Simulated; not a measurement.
# Pt2Tl4, a composed functional: a self-consistent calculation at fixed positions

Program: an electronic-structure code (development build), plane waves with its own PAW datasets. The cell matches entry 1524516 of the Crystallography Open Database, at 1.016 times its volume per atom.

## Input

Lengths are in Å, energies in eV and positions fractional. Keys for the starting density, mixing and convergence are left out.

```yaml
crystal:
  lattice:
    - [0.0, 0.0, 5.594134]
    - [3.428857, -3.428857, 2.797067]
    - [3.428857, 3.428857, -2.797067]
  atoms:
    - { symbol: Pt, position: [0.25, 0.0, 0.0] }
    - { symbol: Pt, position: [0.75, 0.0, 0.0] }
    - { symbol: Tl, position: [0.6608, 0.5, 0.8216] }
    - { symbol: Tl, position: [0.1608, 0.1784, 0.5] }
    - { symbol: Tl, position: [0.3392, 0.5, 0.1784] }
    - { symbol: Tl, position: [0.8392, 0.8216, 0.5] }
kpoints:
  mp_grid: { grid: [4, 4, 4], shift: [0.0, 0.5, 0.5] }
magnetization:
  spin_polarized: false
scf:
  occupations: { method: fermi_dirac }
  lower_state_search: "off"
hamiltonian:
  pseudopotentials: { kind: paw }
  xc:
    exchange: { pbe: { weight: 1.0, kappa: 0.523, mu: 0.1907 } }
    correlation: pbe
basis:
  ecutwfc: 420
```

## Result

- Free energy: -70471.7911 eV per cell, -11745.2985 eV per atom (its zero depends on the PAW datasets)
- Energy extrapolated to zero smearing: -70471.7632 eV per cell
- Valence electrons: 88
- k-points at the start of the run: 11
- Spin: not polarised

Electrons near each atom are the smooth valence density's integral over a sphere (radii in Å: Pt 1.40, Tl 1.40). The spheres may overlap, only waves up to 11 Å⁻¹ are summed, and the values aren't ionic charges.

| Atom | Electrons |
|---|---|
| Pt 1 | 16.96 |
| Pt 2 | 16.96 |
| Tl 3 | 11.32 |
| Tl 4 | 11.32 |
| Tl 5 | 11.32 |
| Tl 6 | 11.32 |

Long-wave Fourier components of the smooth valence density, as its integral over the cell times exp(-iG·r), in electrons:

| h k l | d, Å | Re | Im |
|---|---|---|---|
| 0 0 1 | 4.849 | 18.2 | 0.00 |
| 0 1 0 | 4.849 | 18.2 | 0.00 |
| 0 1 -1 | 3.429 | 10.7 | 0.00 |
| 0 1 1 | 3.429 | 10.7 | 0.00 |
| 2 1 -1 | 2.797 | 5.16 | 0.00 |
| 1 0 -2 | 2.689 | 18.5 | 0.00 |
| 1 1 -2 | 2.689 | -18.5 | 0.00 |
| 1 0 1 | 2.689 | -18.5 | 0.00 |
| 1 1 1 | 2.689 | 18.5 | 0.00 |
| 1 2 0 | 2.689 | -18.5 | 0.00 |
| 1 2 -1 | 2.689 | 18.5 | 0.00 |
| 1 -1 0 | 2.689 | 18.5 | 0.00 |
| 1 -1 -1 | 2.689 | -18.5 | 0.00 |
| 0 0 2 | 2.425 | 20.9 | 0.00 |

This state isn't known to be the ground state.
